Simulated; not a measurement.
# Dy4As8Cu4, PBE: a self-consistent calculation at fixed positions

Program: an electronic-structure code (development build), plane waves with its own PAW datasets. The cell is strained, with displaced atoms. It was generated, and needn't be a real material.

## Input

Lengths are in Å, energies in eV and positions fractional. Keys for the starting density, mixing and convergence are left out.

```yaml
crystal:
  lattice:
    - [7.465505, 0.028342, -0.101618]
    - [0.014171, 3.884559, -0.055956]
    - [-0.128815, -0.141863, 9.865534]
  atoms:
    - { symbol: Dy, position: [0.122566, 0.237144, 0.224299] }
    - { symbol: Dy, position: [0.618746, 0.257671, 0.223889] }
    - { symbol: Dy, position: [0.370238, 0.744098, 0.787353] }
    - { symbol: Dy, position: [0.895064, 0.749079, 0.770296] }
    - { symbol: As, position: [0.350205, 0.284962, 0.999801] }
    - { symbol: As, position: [0.842115, 0.243648, 0.002434] }
    - { symbol: As, position: [0.142029, 0.763213, 0.982153] }
    - { symbol: As, position: [0.601901, 0.764957, 0.997022] }
    - { symbol: As, position: [0.378446, 0.78886, 0.335957] }
    - { symbol: As, position: [0.900491, 0.689195, 0.32873] }
    - { symbol: As, position: [0.106566, 0.262468, 0.660017] }
    - { symbol: As, position: [0.622142, 0.268453, 0.663236] }
    - { symbol: Cu, position: [0.394674, 0.226339, 0.505524] }
    - { symbol: Cu, position: [0.858185, 0.250275, 0.515182] }
    - { symbol: Cu, position: [0.13182, 0.733525, 0.497042] }
    - { symbol: Cu, position: [0.612652, 0.707595, 0.515226] }
kpoints:
  mp_grid: { grid: [3, 5, 2], shift: [0.5, 0.5, 0.5] }
magnetization:
  spin_polarized: false
scf:
  occupations: { method: fermi_dirac }
  lower_state_search: "off"
hamiltonian:
  pseudopotentials: { kind: paw }
  xc: pbe
basis:
  ecutwfc: 420
```

## Result

- Free energy: -107766.7209 eV per cell, -6735.4201 eV per atom (its zero depends on the PAW datasets)
- Energy extrapolated to zero smearing: -107765.3011 eV per cell
- Valence electrons: 276
- k-points at the start of the run: 15
- Spin: not polarised

Electrons near each atom are the smooth valence density's integral over a sphere (radii in Å: Dy 1.40, As 1.40, Cu 1.40). The spheres may overlap, only waves up to 11 Å⁻¹ are summed, and the values aren't ionic charges.

| Atom | Electrons |
|---|---|
| Dy 1 | 18.05 |
| Dy 2 | 18.01 |
| Dy 3 | 18.12 |
| Dy 4 | 18.06 |
| As 5 | 14.35 |
| As 6 | 14.10 |
| As 7 | 14.33 |
| As 8 | 14.21 |
| As 9 | 14.32 |
| As 10 | 14.25 |
| As 11 | 14.38 |
| As 12 | 14.45 |
| Cu 13 | 18.81 |
| Cu 14 | 18.76 |
| Cu 15 | 18.68 |
| Cu 16 | 18.82 |

Long-wave Fourier components of the smooth valence density, as its integral over the cell times exp(-iG·r), in electrons:

| h k l | d, Å | Re | Im |
|---|---|---|---|
| 0 0 1 | 9.860 | -32.7 | 4.77 |
| 1 0 0 | 7.463 | -3.66 | -3.61 |
| 1 0 -1 | 6.028 | 1.01 | -5.53 |
| 1 0 1 | 5.876 | -2.14 | -2.77 |
| 0 0 2 | 4.930 | 31.9 | -3.93 |
| 1 0 -2 | 4.165 | -21.3 | -1.06 |
| 1 0 2 | 4.064 | 0.97 | 0.66 |
| 0 1 0 | 3.883 | -7.54 | -1.24 |
| 2 0 0 | 3.732 | 5.94 | -2.04 |
| 0 1 -1 | 3.649 | 24.5 | 4.10 |
| 0 1 1 | 3.578 | -14.0 | 0.61 |
| 2 0 -1 | 3.521 | 5.00 | 1.10 |
| 2 0 1 | 3.460 | -27.9 | 1.29 |
| 1 1 0 | 3.455 | 8.51 | -4.85 |

This state isn't known to be the ground state.
